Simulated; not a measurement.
# RbCu4As3, RPBE: a self-consistent calculation at fixed positions

Program: an electronic-structure code (development build), plane waves with its own PAW datasets. The cell is a known structure type with other elements put in, at an estimated volume. It was generated, and needn't be a real material.

## Input

Lengths are in Å, energies in eV and positions fractional. Keys for the starting density, mixing and convergence are left out.

```yaml
crystal:
  lattice:
    - [4.14311249, 0.0, 0.0]
    - [-2.07155574, 3.58804326, 0.0]
    - [-2.07155574, 1.19601408, 11.40145559]
  atoms:
    - { symbol: Rb, position: [0.5, 0.5, 0.5] }
    - { symbol: Cu, position: [0.08647, 0.91353, 0.25941] }
    - { symbol: Cu, position: [0.91353, 0.08647, 0.74059] }
    - { symbol: Cu, position: [0.30242, 0.69758, 0.90726] }
    - { symbol: Cu, position: [0.69758, 0.30242, 0.09274] }
    - { symbol: As, position: [0.231, 0.769, 0.693] }
    - { symbol: As, position: [0.769, 0.231, 0.307] }
    - { symbol: As, position: [0.0, 0.0, 0.0] }
kpoints:
  mp_grid: { grid: [5, 5, 2], shift: [0.0, 0.0, 0.0] }
magnetization:
  spin_polarized: false
scf:
  occupations: { method: fermi_dirac }
  lower_state_search: "off"
hamiltonian:
  pseudopotentials: { kind: paw }
  xc: rpbe
basis:
  ecutwfc: 420
```

## Result

- Free energy: -44381.3003 eV per cell, -5547.6625 eV per atom (its zero depends on the PAW datasets)
- Energy extrapolated to zero smearing: -44381.2242 eV per cell
- Valence electrons: 130
- k-points at the start of the run: 18
- Spin: not polarised

Electrons near each atom are the smooth valence density's integral over a sphere (radii in Å: Rb 1.40, Cu 1.40, As 1.40). The spheres may overlap, only waves up to 11 Å⁻¹ are summed, and the values aren't ionic charges.

| Atom | Electrons |
|---|---|
| Rb 1 | 7.55 |
| Cu 2 | 18.46 |
| Cu 3 | 18.46 |
| Cu 4 | 18.40 |
| Cu 5 | 18.40 |
| As 6 | 14.14 |
| As 7 | 14.14 |
| As 8 | 14.04 |

Long-wave Fourier components of the smooth valence density, as its integral over the cell times exp(-iG·r), in electrons:

| h k l | d, Å | Re | Im |
|---|---|---|---|
| 0 0 1 | 11.402 | 24.8 | 0.00 |
| 0 0 2 | 5.701 | -20.8 | 0.00 |
| 0 0 3 | 3.800 | 26.4 | 0.00 |
| 1 -1 -1 | 3.568 | 25.2 | 0.00 |
| 0 1 0 | 3.568 | 25.2 | 0.00 |
| 1 0 0 | 3.568 | 25.2 | 0.00 |
| 1 -1 0 | 3.512 | -15.6 | 0.00 |
| 0 1 1 | 3.512 | -15.6 | 0.00 |
| 1 0 -1 | 3.512 | -15.6 | 0.00 |
| 1 -1 -2 | 3.309 | 24.7 | 0.00 |
| 0 1 -1 | 3.309 | 24.7 | 0.00 |
| 1 0 1 | 3.309 | 24.7 | 0.00 |
| 1 -1 1 | 3.178 | -39.2 | 0.00 |
| 0 1 2 | 3.178 | -39.2 | 0.00 |

This state isn't known to be the ground state.
